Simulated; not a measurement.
# Au4Pb2P4, PBE: a self-consistent calculation at fixed positions

Program: an electronic-structure code (development build), plane waves with its own PAW datasets. The cell matches entry 1510454 of the Crystallography Open Database, at 1.007 times its volume per atom.

## Input

Lengths are in Å, energies in eV and positions fractional. Keys for the starting density, mixing and convergence are left out.

```yaml
crystal:
  lattice:
    - [3.243844, 0.0, 0.0]
    - [1.621922, -5.698828, 0.0]
    - [0.0, 0.0, -11.244204]
  atoms:
    - { symbol: Au, position: [0.22403, 0.55194, 0.75] }
    - { symbol: Au, position: [0.77597, 0.44806, 0.25] }
    - { symbol: Au, position: [0.0, 0.0, 0.0] }
    - { symbol: Au, position: [0.0, 0.0, 0.5] }
    - { symbol: Pb, position: [0.47665, 0.0467, 0.75] }
    - { symbol: Pb, position: [0.52335, 0.9533, 0.25] }
    - { symbol: P, position: [0.20138, 0.59724, 0.95605] }
    - { symbol: P, position: [0.79862, 0.40276, 0.45605] }
    - { symbol: P, position: [0.79862, 0.40276, 0.04395] }
    - { symbol: P, position: [0.20138, 0.59724, 0.54395] }
kpoints:
  mp_grid: { grid: [6, 3, 2], shift: [0.0, 0.0, 0.5] }
magnetization:
  spin_polarized: false
scf:
  occupations: { method: fermi_dirac }
  lower_state_search: "off"
hamiltonian:
  pseudopotentials: { kind: paw }
  xc: pbe
basis:
  ecutwfc: 420
```

## Result

- Free energy: -79434.4729 eV per cell, -7943.4473 eV per atom (its zero depends on the PAW datasets)
- Energy extrapolated to zero smearing: -79434.4278 eV per cell
- Valence electrons: 124
- k-points at the start of the run: 10
- Spin: not polarised

Electrons near each atom are the smooth valence density's integral over a sphere (radii in Å: Au 1.40, Pb 1.40, P 1.39). The spheres may overlap, only waves up to 11 Å⁻¹ are summed, and the values aren't ionic charges.

| Atom | Electrons |
|---|---|
| Au 1 | 18.00 |
| Au 2 | 18.00 |
| Au 3 | 17.96 |
| Au 4 | 17.96 |
| Pb 5 | 11.96 |
| Pb 6 | 11.96 |
| P 7 | 5.05 |
| P 8 | 5.05 |
| P 9 | 5.05 |
| P 10 | 5.05 |

Long-wave Fourier components of the smooth valence density, as its integral over the cell times exp(-iG·r), in electrons:

| h k l | d, Å | Re | Im |
|---|---|---|---|
| 0 1 0 | 5.699 | 11.5 | 0.00 |
| 0 0 2 | 5.622 | -10.2 | 0.00 |
| 0 1 1 | 5.083 | -5.98 | 0.00 |
| 0 1 -1 | 5.083 | 5.98 | 0.00 |
| 0 1 2 | 4.002 | 29.8 | 0.00 |
| 0 1 -2 | 4.002 | 29.8 | 0.00 |
| 0 1 3 | 3.131 | 0.16 | 0.00 |
| 0 1 -3 | 3.131 | -0.16 | 0.00 |
| 1 0 0 | 3.120 | 15.1 | 0.00 |
| 1 1 0 | 3.120 | 15.1 | 0.00 |
| 1 0 1 | 3.006 | 27.1 | 0.00 |
| 1 0 -1 | 3.006 | -27.1 | 0.00 |
| 1 1 1 | 3.006 | -27.1 | 0.00 |
| 1 1 -1 | 3.006 | 27.1 | 0.00 |

This state isn't known to be the ground state.
